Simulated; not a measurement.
# Ni8EuCl6, r2SCAN: a self-consistent calculation at fixed positions

Program: an electronic-structure code (development build), plane waves with its own PAW datasets. The system is an isolated atom, molecule or cluster in a periodic box.

## Input

Lengths are in Å, energies in eV and positions fractional. Keys for the starting density, mixing and convergence are left out.

```yaml
crystal:
  lattice:
    - [13.907738, 0.0, 0.0]
    - [0.0, 13.907738, 0.0]
    - [0.0, 0.0, 13.907738]
  atoms:
    - { symbol: Ni, position: [0.681967273, 0.318032727, 0.318032727] }
    - { symbol: Ni, position: [0.318032727, 0.681967273, 0.318032727] }
    - { symbol: Ni, position: [0.318032727, 0.318032727, 0.681967273] }
    - { symbol: Ni, position: [0.318032727, 0.318032727, 0.318032727] }
    - { symbol: Ni, position: [0.681967273, 0.681967273, 0.681967273] }
    - { symbol: Eu, position: [0.5, 0.5, 0.5] }
    - { symbol: Cl, position: [0.5, 0.346637982, 0.5] }
    - { symbol: Cl, position: [0.653362018, 0.5, 0.5] }
    - { symbol: Cl, position: [0.5, 0.653362018, 0.5] }
    - { symbol: Cl, position: [0.346637982, 0.5, 0.5] }
    - { symbol: Cl, position: [0.5, 0.5, 0.346637982] }
    - { symbol: Cl, position: [0.5, 0.5, 0.653362018] }
    - { symbol: Ni, position: [0.681967273, 0.681967273, 0.318032727] }
    - { symbol: Ni, position: [0.681967273, 0.318032727, 0.681967273] }
    - { symbol: Ni, position: [0.318032727, 0.681967273, 0.681967273] }
kpoints:
  mp_grid: { grid: [1, 1, 1], shift: [0.0, 0.0, 0.0] }
magnetization:
  spin_polarized: false
scf:
  occupations: { method: fermi_dirac }
hamiltonian:
  pseudopotentials: { kind: paw }
  xc: r2scan
basis:
  ecutwfc: 500
```

## Result

- Free energy: -61995.1191 eV per cell, -4133.0079 eV per atom (its zero depends on the PAW datasets)
- Energy extrapolated to zero smearing: -61993.5446 eV per cell
- Valence electrons: 203
- k-points at the start of the run: 1
- Spin: not polarised

Electrons near each atom are the smooth valence density's integral over a sphere (radii in Å: Ni 1.38, Eu 1.40, Cl 1.28). The spheres may overlap, only waves up to 11 Å⁻¹ are summed, and the values aren't ionic charges.

| Atom | Electrons |
|---|---|
| Ni 1 | 16.79 |
| Ni 2 | 16.79 |
| Ni 3 | 16.79 |
| Ni 4 | 16.79 |
| Ni 5 | 16.79 |
| Eu 6 | 16.81 |
| Cl 7 | 6.49 |
| Cl 8 | 6.49 |
| Cl 9 | 6.49 |
| Cl 10 | 6.49 |
| Cl 11 | 6.49 |
| Cl 12 | 6.49 |
| Ni 13 | 16.79 |
| Ni 14 | 16.79 |
| Ni 15 | 16.79 |

Long-wave Fourier components of the smooth valence density, as its integral over the cell times exp(-iG·r), in electrons:

| h k l | d, Å | Re | Im |
|---|---|---|---|
| 0 0 1 | 13.908 | -110 | 0.00 |
| 0 1 0 | 13.908 | -110 | 0.00 |
| 1 0 0 | 13.908 | -110 | 0.00 |
| 0 1 1 | 9.834 | 68.2 | 0.00 |
| 0 1 -1 | 9.834 | 68.2 | 0.00 |
| 1 0 1 | 9.834 | 68.2 | 0.00 |
| 1 0 -1 | 9.834 | 68.2 | 0.00 |
| 1 1 0 | 9.834 | 68.2 | 0.00 |
| 1 -1 0 | 9.834 | 68.2 | 0.00 |
| 1 1 1 | 8.030 | -47.1 | 0.00 |
| 1 1 -1 | 8.030 | -47.1 | 0.00 |
| 1 -1 1 | 8.030 | -47.1 | 0.00 |
| 1 -1 -1 | 8.030 | -47.1 | 0.00 |
| 0 0 2 | 6.954 | -52.8 | 0.00 |

This state isn't known to be the ground state.
